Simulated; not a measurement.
# MnKCs2F6, r2SCAN +U: a self-consistent calculation at fixed positions

Program: an electronic-structure code (development build), plane waves with its own PAW datasets. The cell is strained, with displaced atoms. It was generated, and needn't be a real material.

## Input

Lengths are in Å, energies in eV and positions fractional. Keys for the starting density, mixing and convergence are left out.

```yaml
crystal:
  lattice:
    - [-0.098245, 4.567138, 4.658818]
    - [4.532063, -0.182659, 4.743232]
    - [4.389767, 4.509256, -0.040363]
  atoms:
    - { symbol: Mn, position: [0.996789, 0.999442, 0.02121], spin: 4.5 }
    - { symbol: K, position: [0.490485, 0.488236, 0.483606], spin: 0.0 }
    - { symbol: Cs, position: [0.250879, 0.293699, 0.242941], spin: 0.0 }
    - { symbol: Cs, position: [0.720373, 0.761215, 0.776744], spin: 0.0 }
    - { symbol: F, position: [0.209089, 0.220154, 0.769527], spin: 0.0 }
    - { symbol: F, position: [0.761425, 0.77163, 0.233995], spin: 0.0 }
    - { symbol: F, position: [0.774036, 0.21246, 0.221484], spin: 0.0 }
    - { symbol: F, position: [0.197183, 0.780235, 0.759091], spin: 0.0 }
    - { symbol: F, position: [0.20873, 0.792178, 0.188942], spin: 0.0 }
    - { symbol: F, position: [0.754313, 0.20518, 0.793203], spin: 0.0 }
kpoints:
  mp_grid: { grid: [4, 4, 4], shift: [0.0, 0.0, 0.0] }
magnetization:
  spin_polarized: true
scf:
  occupations: { method: gaussian, width: 0.2018 }
  lower_state_search: "off"
hamiltonian:
  pseudopotentials: { kind: paw }
  xc: r2scan
  hubbard: { projectors: atomic, sites: [{ species: Mn, l: d, u_eff: 4.98 }] }
total_charge: -2
basis:
  ecutwfc: 500
```

## Result

- Free energy: -21672.4068 eV per cell, -2167.2407 eV per atom (its zero depends on the PAW datasets)
- Energy extrapolated to zero smearing: -21672.3752 eV per cell
- Valence electrons: 86
- k-points at the start of the run: 36
- Spin: collinear
- Total spin moment of the cell: about 5.2 μB

Electrons near each atom are the smooth valence density's integral over a sphere (radii in Å: Mn 1.40, K 1.40, Cs 1.40, F 0.96). The spheres may overlap, only waves up to 11 Å⁻¹ are summed, and the values aren't ionic charges. The spin moments are the program's own, from other spheres that don't overlap.

| Atom | Electrons | Spin moment, μB |
|---|---|---|
| Mn 1 | 14.98 | 3.84 |
| K 2 | 7.95 | 0.01 |
| Cs 3 | 6.76 | 0.01 |
| Cs 4 | 6.76 | 0.01 |
| F 5 | 6.76 | 0.03 |
| F 6 | 6.74 | 0.03 |
| F 7 | 6.81 | 0.04 |
| F 8 | 6.74 | 0.02 |
| F 9 | 6.84 | 0.05 |
| F 10 | 6.74 | 0.02 |

Eigenvalues of the Hubbard occupation matrices (spin up; spin down):

- Mn 1 3d: 0.99 0.99 1.00 1.00 1.00; 0.05 0.06 0.07 0.13 0.17

Long-wave Fourier components of the smooth valence density, as its integral over the cell times exp(-iG·r), in electrons:

| h k l | d, Å | Re | Im |
|---|---|---|---|
| 0 1 0 | 5.490 | 13.1 | -0.12 |
| 1 0 0 | 5.362 | 11.8 | 0.46 |
| 0 0 1 | 5.264 | 14.2 | -2.14 |
| 1 1 1 | 5.206 | 13.4 | -2.18 |
| 1 1 0 | 4.720 | 21.9 | 3.70 |
| 1 0 1 | 4.623 | 22.4 | 0.43 |
| 0 1 1 | 4.505 | 22.1 | 2.02 |
| 0 1 -1 | 3.347 | 14.1 | 0.12 |
| 1 -1 0 | 3.315 | 13.8 | 0.87 |
| 1 2 1 | 3.273 | 12.2 | -3.03 |
| 2 1 1 | 3.260 | 12.8 | -2.06 |
| 1 0 -1 | 3.245 | 12.1 | 1.64 |
| 1 1 2 | 3.145 | 12.5 | -5.94 |
| 1 2 0 | 2.871 | 8.05 | -1.04 |

This state isn't known to be the ground state.
